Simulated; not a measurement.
# Rh3Cd, PBE: a self-consistent calculation at fixed positions

Program: an electronic-structure code (development build), plane waves with its own PAW datasets. The cell is a known structure type with other elements put in, then strained and with its atoms displaced. It was generated, and needn't be a real material.

## Input

Lengths are in Å, energies in eV and positions fractional. Keys for the starting density, mixing and convergence are left out.

```yaml
crystal:
  lattice:
    - [3.989823, -0.001964, -0.027225]
    - [-0.001964, 4.024896, -0.004586]
    - [-0.027225, -0.004586, 4.076538]
  atoms:
    - { symbol: Rh, position: [0.945261, 0.599588, 0.485874] }
    - { symbol: Rh, position: [0.491605, 0.003373, 0.606924] }
    - { symbol: Rh, position: [0.482535, 0.466155, 0.083247] }
    - { symbol: Cd, position: [0.016492, 0.948793, 0.05518] }
kpoints:
  mp_grid: { grid: [5, 5, 5], shift: [0.5, 0.0, 0.5] }
magnetization:
  spin_polarized: false
scf:
  occupations: { method: fermi_dirac }
  lower_state_search: "off"
hamiltonian:
  pseudopotentials: { kind: paw }
  xc: pbe
basis:
  ecutwfc: 420
```

## Result

- Free energy: -27460.8838 eV per cell, -6865.2209 eV per atom (its zero depends on the PAW datasets)
- Energy extrapolated to zero smearing: -27460.7885 eV per cell
- Valence electrons: 71
- k-points at the start of the run: 63
- Spin: not polarised

Electrons near each atom are the smooth valence density's integral over a sphere (radii in Å: Rh 1.40, Cd 1.40). The spheres may overlap, only waves up to 11 Å⁻¹ are summed, and the values aren't ionic charges.

| Atom | Electrons |
|---|---|
| Rh 1 | 16.42 |
| Rh 2 | 16.18 |
| Rh 3 | 16.17 |
| Cd 4 | 19.21 |

Long-wave Fourier components of the smooth valence density, as its integral over the cell times exp(-iG·r), in electrons:

| h k l | d, Å | Re | Im |
|---|---|---|---|
| 0 0 1 | 4.076 | 3.00 | -4.96 |
| 0 1 0 | 4.025 | 4.75 | 9.60 |
| 1 0 0 | 3.990 | 2.06 | 0.63 |
| 1 0 -1 | 2.871 | 2.09 | 1.28 |
| 0 1 -1 | 2.867 | 2.18 | -11.8 |
| 0 1 1 | 2.861 | 4.17 | 4.12 |
| 1 -1 0 | 2.835 | 6.01 | -15.5 |
| 1 0 1 | 2.832 | 1.35 | -11.7 |
| 1 1 0 | 2.832 | 2.33 | 8.54 |
| 1 1 -1 | 2.338 | 28.7 | 14.4 |
| 1 -1 -1 | 2.336 | 29.8 | 14.5 |
| 1 -1 1 | 2.319 | 25.1 | -9.84 |
| 1 1 1 | 2.314 | 33.3 | -9.46 |
| 0 0 2 | 2.038 | 19.0 | -17.5 |

This state isn't known to be the ground state.
